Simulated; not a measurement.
# SbMn2Na3O6, revPBE +U: a self-consistent calculation at fixed positions

Program: an electronic-structure code (development build), plane waves with its own PAW datasets. The cell is a slab in vacuum. It was generated, and needn't be a real material.

## Input

Lengths are in Å, energies in eV and positions fractional. Keys for the starting density, mixing and convergence are left out.

```yaml
crystal:
  lattice:
    - [5.480629, 0.0, 0.0]
    - [-2.789725, -4.727266, 0.0]
    - [0.0, 0.0, 20.97697766]
  atoms:
    - { symbol: Sb, position: [0.240606, 0.252109, 0.53510354] }
    - { symbol: Mn, position: [0.552615, 0.884294, 0.53257076] }
    - { symbol: Mn, position: [0.87663, 0.52606, 0.53789145] }
    - { symbol: Na, position: [0.520452, 0.528076, 0.40520613] }
    - { symbol: Na, position: [0.216327, 0.880785, 0.40652304] }
    - { symbol: Na, position: [0.870032, 0.217735, 0.41657837] }
    - { symbol: O, position: [0.221175, 0.939537, 0.59479387] }
    - { symbol: O, position: [0.479573, 0.161969, 0.48065222] }
    - { symbol: O, position: [0.195471, 0.543712, 0.48191945] }
    - { symbol: O, position: [0.868329, 0.225399, 0.59364873] }
    - { symbol: O, position: [0.884141, 0.926024, 0.4993567] }
    - { symbol: O, position: [0.495065, 0.539033, 0.59250275] }
kpoints:
  mp_grid: { grid: [4, 4, 1], shift: [0.5, 0.5, 0.0] }
magnetization:
  spin_polarized: false
scf:
  occupations: { method: methfessel_paxton, width: 0.0111 }
  lower_state_search: "off"
hamiltonian:
  pseudopotentials: { kind: paw }
  xc: revpbe
  hubbard:
    projectors: all-electron-ortho-atomic
    sites: [{ species: Mn, l: d, u_eff: 2.43 }]
efield:
  axis: 3
  dipole_correction: true
basis:
  ecutwfc: 420
```

## Result

- Free energy: -22161.1598 eV per cell, -1846.7633 eV per atom (its zero depends on the PAW datasets)
- Energy extrapolated to zero smearing: -22161.1597 eV per cell
- Valence electrons: 108
- k-points at the start of the run: 8
- Spin: not polarised

Electrons near each atom are the smooth valence density's integral over a sphere (radii in Å: Sb 1.40, Mn 1.40, Na 1.40, O 0.95). The spheres may overlap, only waves up to 11 Å⁻¹ are summed, and the values aren't ionic charges.

| Atom | Electrons |
|---|---|
| Sb 1 | 13.78 |
| Mn 2 | 14.69 |
| Mn 3 | 14.24 |
| Na 4 | 8.31 |
| Na 5 | 8.42 |
| Na 6 | 8.44 |
| O 7 | 5.48 |
| O 8 | 5.73 |
| O 9 | 5.70 |
| O 10 | 5.48 |
| O 11 | 5.74 |
| O 12 | 5.59 |

Eigenvalues of the Hubbard occupation matrices (for one spin):

- Mn 2 3d: 0.23 0.25 0.28 0.97 0.98
- Mn 3 3d: 0.18 0.26 0.34 0.98 0.98

Long-wave Fourier components of the smooth valence density, as its integral over the cell times exp(-iG·r), in electrons:

| h k l | d, Å | Re | Im |
|---|---|---|---|
| 0 0 1 | 20.977 | -98.5 | 4.04 |
| 0 0 2 | 10.489 | 73.5 | -8.55 |
| 0 0 3 | 6.992 | -41.7 | 13.4 |
| 0 0 4 | 5.244 | 12.6 | -17.9 |
| 1 -1 0 | 4.763 | -2.24 | 2.95 |
| 0 1 0 | 4.727 | -0.43 | -4.76 |
| 1 0 0 | 4.720 | -3.23 | -3.23 |
| 1 -1 1 | 4.645 | 1.77 | -2.57 |
| 1 -1 -1 | 4.645 | 2.91 | -3.70 |
| 0 1 1 | 4.612 | 1.19 | 4.34 |
| 0 1 -1 | 4.612 | -0.66 | 4.44 |
| 1 0 1 | 4.605 | 1.85 | 3.20 |
| 1 0 -1 | 4.605 | 3.72 | 2.00 |
| 1 -1 2 | 4.337 | -1.68 | 2.41 |

This state isn't known to be the ground state.
